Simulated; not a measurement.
# VSe3K, PBE: a self-consistent calculation at fixed positions

Program: an electronic-structure code (development build), plane waves with its own PAW datasets. The cell is a known structure type with other elements put in, at an estimated volume. It was generated, and needn't be a real material.

## Input

Lengths are in Å, energies in eV and positions fractional. Keys for the starting density, mixing and convergence are left out.

```yaml
crystal:
  lattice:
    - [4.775578, 0.0, 0.0]
    - [0.0, 4.775578, 0.0]
    - [0.0, 0.0, 4.775578]
  atoms:
    - { symbol: V, position: [0.5, 0.5, 0.5] }
    - { symbol: Se, position: [0.5, 0.5, 0.0] }
    - { symbol: Se, position: [0.0, 0.5, 0.5] }
    - { symbol: Se, position: [0.5, 0.0, 0.5] }
    - { symbol: K, position: [0.0, 0.0, 0.0] }
kpoints:
  mp_grid: { grid: [4, 4, 4], shift: [0.0, 0.0, 0.0] }
magnetization:
  spin_polarized: false
scf:
  occupations: { method: fermi_dirac }
  lower_state_search: "off"
hamiltonian:
  pseudopotentials: { kind: paw }
  xc: pbe
basis:
  ecutwfc: 420
```

## Result

- Free energy: -20860.1987 eV per cell, -4172.0397 eV per atom (its zero depends on the PAW datasets)
- Energy extrapolated to zero smearing: -20860.1659 eV per cell
- Valence electrons: 70
- k-points at the start of the run: 10
- Spin: not polarised

Electrons near each atom are the smooth valence density's integral over a sphere (radii in Å: V 1.40, Se 1.40, K 1.40). The spheres may overlap, only waves up to 11 Å⁻¹ are summed, and the values aren't ionic charges.

| Atom | Electrons |
|---|---|
| V 1 | 12.59 |
| Se 2 | 15.11 |
| Se 3 | 15.11 |
| Se 4 | 15.11 |
| K 5 | 7.85 |

Long-wave Fourier components of the smooth valence density, as its integral over the cell times exp(-iG·r), in electrons:

| h k l | d, Å | Re | Im |
|---|---|---|---|
| 0 0 1 | 4.776 | -17.3 | 0.00 |
| 0 1 0 | 4.776 | -17.3 | 0.00 |
| 1 0 0 | 4.776 | -17.3 | 0.00 |
| 0 1 1 | 3.377 | 2.79 | 0.00 |
| 0 1 -1 | 3.377 | 2.79 | 0.00 |
| 1 0 1 | 3.377 | 2.79 | 0.00 |
| 1 0 -1 | 3.377 | 2.79 | 0.00 |
| 1 1 0 | 3.377 | 2.79 | 0.00 |
| 1 -1 0 | 3.377 | 2.79 | 0.00 |
| 1 1 1 | 2.757 | 27.7 | 0.00 |
| 1 1 -1 | 2.757 | 27.7 | 0.00 |
| 1 -1 1 | 2.757 | 27.7 | 0.00 |
| 1 -1 -1 | 2.757 | 27.7 | 0.00 |
| 0 0 2 | 2.388 | 38.2 | 0.00 |

This state isn't known to be the ground state.
